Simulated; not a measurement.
# Ge4I8, r2SCAN: a self-consistent calculation at fixed positions

Program: an electronic-structure code (development build), plane waves with its own PAW datasets. The cell is strained, with displaced atoms. It was generated, and needn't be a real material.

## Input

Lengths are in Å, energies in eV and positions fractional. Keys for the starting density, mixing and convergence are left out.

```yaml
crystal:
  lattice:
    - [1.953113, 3.545366, -6.575152]
    - [-4.118054, 7.079702, -0.070232]
    - [2.087287, 3.489502, 6.58653]
  atoms:
    - { symbol: Ge, position: [0.04456, 0.012394, 0.038834] }
    - { symbol: Ge, position: [0.954031, 0.551904, 0.974245] }
    - { symbol: Ge, position: [0.507356, 0.981986, 0.503438] }
    - { symbol: Ge, position: [0.504624, 0.519219, 0.510808] }
    - { symbol: I, position: [0.031141, 0.178413, 0.302926] }
    - { symbol: I, position: [0.063433, 0.633577, 0.313914] }
    - { symbol: I, position: [0.519644, 0.173577, 0.818056] }
    - { symbol: I, position: [0.536194, 0.66234, 0.771206] }
    - { symbol: I, position: [0.451868, 0.372691, 0.222061] }
    - { symbol: I, position: [0.449138, 0.855642, 0.217877] }
    - { symbol: I, position: [0.965976, 0.331745, 0.703675] }
    - { symbol: I, position: [0.973916, 0.821352, 0.733206] }
kpoints:
  mp_grid: { grid: [3, 3, 3], shift: [0.0, 0.5, 0.0] }
magnetization:
  spin_polarized: false
scf:
  occupations: { method: fermi_dirac }
  lower_state_search: "off"
hamiltonian:
  pseudopotentials: { kind: paw }
  xc: r2scan
basis:
  ecutwfc: 500
```

## Result

- Free energy: -77436.0890 eV per cell, -6453.0074 eV per atom (its zero depends on the PAW datasets)
- Energy extrapolated to zero smearing: -77436.0890 eV per cell
- Valence electrons: 192
- k-points at the start of the run: 14
- Spin: not polarised

Electrons near each atom are the smooth valence density's integral over a sphere (radii in Å: Ge 1.40, I 1.40). The spheres may overlap, only waves up to 11 Å⁻¹ are summed, and the values aren't ionic charges.

| Atom | Electrons |
|---|---|
| Ge 1 | 12.71 |
| Ge 2 | 12.80 |
| Ge 3 | 12.67 |
| Ge 4 | 12.85 |
| I 5 | 15.10 |
| I 6 | 15.14 |
| I 7 | 15.09 |
| I 8 | 15.24 |
| I 9 | 15.14 |
| I 10 | 15.23 |
| I 11 | 15.09 |
| I 12 | 15.15 |

Long-wave Fourier components of the smooth valence density, as the integral over the cell of the density times exp(-iG·r), in electrons:

| h k l | d, Å | Re | Im |
|---|---|---|---|
| 0 1 0 | 7.096 | -5.99 | 4.40 |
| 1 0 -1 | 6.580 | 48.5 | 0.82 |
| 1 1 0 | 6.240 | -1.00 | -7.46 |
| 0 0 1 | 6.234 | -3.24 | 0.48 |
| 0 1 1 | 6.198 | 1.45 | -4.07 |
| 1 0 0 | 6.166 | -1.00 | -5.87 |
| 1 1 -1 | 4.878 | 0.77 | 8.77 |
| 1 -1 -1 | 4.773 | -4.87 | -18.2 |
| 1 1 1 | 4.056 | -1.97 | -1.11 |
| 1 2 0 | 3.929 | -7.33 | -12.4 |
| 0 1 -1 | 3.918 | 7.74 | 2.13 |
| 0 2 1 | 3.891 | 3.78 | -19.2 |
| 1 -1 0 | 3.874 | -0.71 | -2.51 |
| 1 0 -2 | 3.744 | -0.27 | 2.36 |

This state isn't known to be the ground state.
